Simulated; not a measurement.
# PrSeYb2Si4, PBE: a self-consistent calculation at fixed positions

Program: an electronic-structure code (development build), plane waves with its own PAW datasets. The cell is a stack of two films. It was generated, and needn't be a real material.

## Input

Lengths are in Å, energies in eV and positions fractional. Keys for the starting density, mixing and convergence are left out.

```yaml
crystal:
  lattice:
    - [4.296036, 0.001957, -0.006161]
    - [2.146324, -3.702482, -0.002993]
    - [-0.016119, -0.000263, 11.259022]
  atoms:
    - { symbol: Pr, position: [0.838889, 0.940249, 0.075579] }
    - { symbol: Se, position: [0.489566, 0.627025, 0.227563] }
    - { symbol: Yb, position: [0.557417, 0.950448, 0.485395] }
    - { symbol: Yb, position: [0.870312, 0.294825, 0.800149] }
    - { symbol: Si, position: [0.866197, 0.29046, 0.563731] }
    - { symbol: Si, position: [0.220553, 0.603476, 0.879924] }
    - { symbol: Si, position: [0.199736, 0.631782, 0.404759] }
    - { symbol: Si, position: [0.531035, 0.986413, 0.726567] }
kpoints:
  mp_grid: { grid: [5, 5, 2], shift: [0.5, 0.0, 0.0] }
magnetization:
  spin_polarized: false
scf:
  occupations: { method: fermi_dirac }
  lower_state_search: "off"
hamiltonian:
  pseudopotentials: { kind: paw }
  xc: pbe
basis:
  ecutwfc: 420
```

## Result

- Free energy: -42536.2216 eV per cell, -5317.0277 eV per atom (its zero depends on the PAW datasets)
- Energy extrapolated to zero smearing: -42535.9136 eV per cell
- Valence electrons: 93
- k-points at the start of the run: 26
- Spin: not polarised

Electrons near each atom are the smooth valence density's integral over a sphere (radii in Å: Pr 1.40, Se 1.40, Yb 1.40, Si 1.40). The spheres may overlap, only waves up to 11 Å⁻¹ are summed, and the values aren't ionic charges.

| Atom | Electrons |
|---|---|
| Pr 1 | 10.43 |
| Se 2 | 15.12 |
| Yb 3 | 22.51 |
| Yb 4 | 22.55 |
| Si 5 | 3.34 |
| Si 6 | 3.44 |
| Si 7 | 3.40 |
| Si 8 | 3.34 |

Long-wave Fourier components of the smooth valence density, as its integral over the cell times exp(-iG·r), in electrons:

| h k l | d, Å | Re | Im |
|---|---|---|---|
| 0 0 1 | 11.259 | -7.26 | 4.61 |
| 0 0 2 | 5.630 | -3.64 | 7.01 |
| 0 0 3 | 3.753 | -37.4 | -12.0 |
| 1 0 0 | 3.718 | -12.6 | 23.4 |
| 1 1 0 | 3.715 | 2.38 | -14.1 |
| 0 1 0 | 3.704 | 9.15 | 0.26 |
| 1 0 -1 | 3.533 | 31.6 | -20.5 |
| 1 1 -1 | 3.530 | 12.3 | 0.54 |
| 1 0 1 | 3.528 | 10.7 | 23.8 |
| 1 1 1 | 3.525 | 32.3 | 0.12 |
| 0 1 1 | 3.518 | 12.9 | -5.97 |
| 0 1 -1 | 3.518 | -40.9 | -6.33 |
| 1 0 -2 | 3.106 | -8.80 | -5.51 |
| 1 1 -2 | 3.104 | -37.1 | 23.0 |

This state isn't known to be the ground state.
